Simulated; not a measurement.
# P2Cs2Mn2, r2SCAN: a self-consistent calculation at fixed positions

Program: an electronic-structure code (development build), plane waves with its own PAW datasets. The cell is strained, with displaced atoms. It was generated, and needn't be a real material.

## Input

Lengths are in Å, energies in eV and positions fractional. Keys for the starting density, mixing and convergence are left out.

```yaml
crystal:
  lattice:
    - [4.098226, 0.008619, -0.011732]
    - [0.008619, 4.125526, -0.010313]
    - [-0.023949, -0.021053, 8.38989]
  atoms:
    - { symbol: P, position: [0.013188, 0.483458, 0.128728] }
    - { symbol: P, position: [0.517184, 0.010577, 0.856108] }
    - { symbol: Cs, position: [0.030109, 0.499066, 0.659238] }
    - { symbol: Cs, position: [0.461811, 0.99366, 0.320949] }
    - { symbol: Mn, position: [0.023966, 0.97809, 0.990999] }
    - { symbol: Mn, position: [0.476266, 0.452355, 0.985543] }
kpoints:
  mp_grid: { grid: [5, 4, 2], shift: [0.0, 0.5, 0.5] }
magnetization:
  spin_polarized: false
scf:
  occupations: { method: fermi_dirac, width: 0.0353 }
  lower_state_search: "off"
hamiltonian:
  pseudopotentials: { kind: paw }
  xc: r2scan
basis:
  ecutwfc: 500
```

## Result

- Free energy: -20698.2704 eV per cell, -3449.7117 eV per atom (its zero depends on the PAW datasets)
- Energy extrapolated to zero smearing: -20698.2494 eV per cell
- Valence electrons: 58
- k-points at the start of the run: 20
- Spin: not polarised

Electrons near each atom are the smooth valence density's integral over a sphere (radii in Å: P 1.39, Cs 1.40, Mn 1.40). The spheres may overlap, only waves up to 11 Å⁻¹ are summed, and the values aren't ionic charges.

| Atom | Electrons |
|---|---|
| P 1 | 4.82 |
| P 2 | 4.95 |
| Cs 3 | 6.74 |
| Cs 4 | 6.74 |
| Mn 5 | 14.77 |
| Mn 6 | 14.87 |

Long-wave Fourier components of the smooth valence density, as the integral over the cell of the density times exp(-iG·r), in electrons:

| h k l | d, Å | Re | Im |
|---|---|---|---|
| 0 0 1 | 8.390 | 26.9 | 1.91 |
| 0 0 2 | 4.195 | 18.1 | 2.87 |
| 0 1 0 | 4.125 | 0.43 | -2.31 |
| 1 0 0 | 4.098 | 0.06 | -5.65 |
| 0 1 -1 | 3.709 | 0.39 | 1.48 |
| 0 1 1 | 3.695 | 1.05 | -5.90 |
| 1 0 -1 | 3.691 | 0.11 | -5.37 |
| 1 0 1 | 3.674 | -0.60 | 0.11 |
| 0 1 -2 | 2.949 | -0.69 | -9.24 |
| 1 0 -2 | 2.940 | 0.81 | 6.26 |
| 0 1 2 | 2.934 | -0.21 | 5.88 |
| 1 0 2 | 2.923 | 1.15 | -11.1 |
| 1 1 0 | 2.913 | 10.6 | 4.37 |
| 1 -1 0 | 2.901 | 11.1 | -4.08 |

This state isn't known to be the ground state. Spin polarisation was switched off, and a magnetic state may lie much lower.
